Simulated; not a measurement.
# Sc6C6Ni4, a composed functional: a self-consistent calculation at fixed positions

Program: an electronic-structure code (development build), plane waves with its own PAW datasets. The cell is a known structure type with other elements put in, at an estimated volume. It was generated, and needn't be a real material.

## Input

Lengths are in Å, energies in eV and positions fractional. Keys for the starting density, mixing and convergence are left out.

```yaml
crystal:
  lattice:
    - [3.749166, 0.0, 0.0]
    - [1.874583, -4.564641, 0.0]
    - [0.0, 0.0, -12.175135]
  atoms:
    - { symbol: Sc, position: [0.141, 0.718, 0.75] }
    - { symbol: Sc, position: [0.859, 0.282, 0.25] }
    - { symbol: C, position: [0.85, 0.3, 0.75] }
    - { symbol: C, position: [0.15, 0.7, 0.25] }
    - { symbol: C, position: [0.1203, 0.7594, 0.9596] }
    - { symbol: C, position: [0.8797, 0.2406, 0.4596] }
    - { symbol: C, position: [0.8797, 0.2406, 0.0404] }
    - { symbol: C, position: [0.1203, 0.7594, 0.5404] }
    - { symbol: Sc, position: [0.417, 0.166, 0.8895] }
    - { symbol: Sc, position: [0.583, 0.834, 0.3895] }
    - { symbol: Sc, position: [0.583, 0.834, 0.1105] }
    - { symbol: Sc, position: [0.417, 0.166, 0.6105] }
    - { symbol: Ni, position: [0.7099, 0.5802, 0.9055] }
    - { symbol: Ni, position: [0.2901, 0.4198, 0.4055] }
    - { symbol: Ni, position: [0.2901, 0.4198, 0.0945] }
    - { symbol: Ni, position: [0.7099, 0.5802, 0.5945] }
kpoints:
  mp_grid: { grid: [5, 4, 2], shift: [0.0, 0.0, 0.5] }
magnetization:
  spin_polarized: false
scf:
  occupations: { method: fermi_dirac }
  lower_state_search: "off"
hamiltonian:
  pseudopotentials: { kind: paw }
  xc:
    exchange: { pbe: { weight: 1.0, kappa: 1.262, mu: 0.2536 } }
    correlation: pbe
basis:
  ecutwfc: 420
```

## Result

- Free energy: -37848.7738 eV per cell, -2365.5484 eV per atom (its zero depends on the PAW datasets)
- Energy extrapolated to zero smearing: -37848.6659 eV per cell
- Valence electrons: 162
- k-points at the start of the run: 11
- Spin: not polarised

Electrons near each atom are the smooth valence density's integral over a sphere (radii in Å: Sc 1.40, C 1.06, Ni 1.38). The spheres may overlap, only waves up to 11 Å⁻¹ are summed, and the values aren't ionic charges.

| Atom | Electrons |
|---|---|
| Sc 1 | 9.60 |
| Sc 2 | 9.60 |
| C 3 | 3.50 |
| C 4 | 3.50 |
| C 5 | 3.49 |
| C 6 | 3.49 |
| C 7 | 3.49 |
| C 8 | 3.49 |
| Sc 9 | 9.60 |
| Sc 10 | 9.60 |
| Sc 11 | 9.60 |
| Sc 12 | 9.60 |
| Ni 13 | 17.96 |
| Ni 14 | 17.96 |
| Ni 15 | 17.96 |
| Ni 16 | 17.96 |

Long-wave Fourier components of the smooth valence density, as its integral over the cell times exp(-iG·r), in electrons:

| h k l | d, Å | Re | Im |
|---|---|---|---|
| 0 0 2 | 6.088 | 18.2 | 0.00 |
| 0 1 0 | 4.565 | -43.1 | 0.00 |
| 0 1 1 | 4.274 | -11.9 | 0.00 |
| 0 1 -1 | 4.274 | 11.9 | 0.00 |
| 0 1 2 | 3.652 | -11.4 | 0.00 |
| 0 1 -2 | 3.652 | -11.4 | 0.00 |
| 1 0 0 | 3.468 | -19.0 | 0.00 |
| 1 1 0 | 3.468 | -19.0 | 0.00 |
| 1 0 1 | 3.335 | -14.0 | 0.00 |
| 1 0 -1 | 3.335 | 14.0 | 0.00 |
| 1 1 1 | 3.335 | 14.0 | 0.00 |
| 1 1 -1 | 3.335 | -14.0 | 0.00 |
| 0 0 4 | 3.044 | -41.0 | 0.00 |
| 0 1 3 | 3.033 | -5.28 | 0.00 |

This state isn't known to be the ground state.
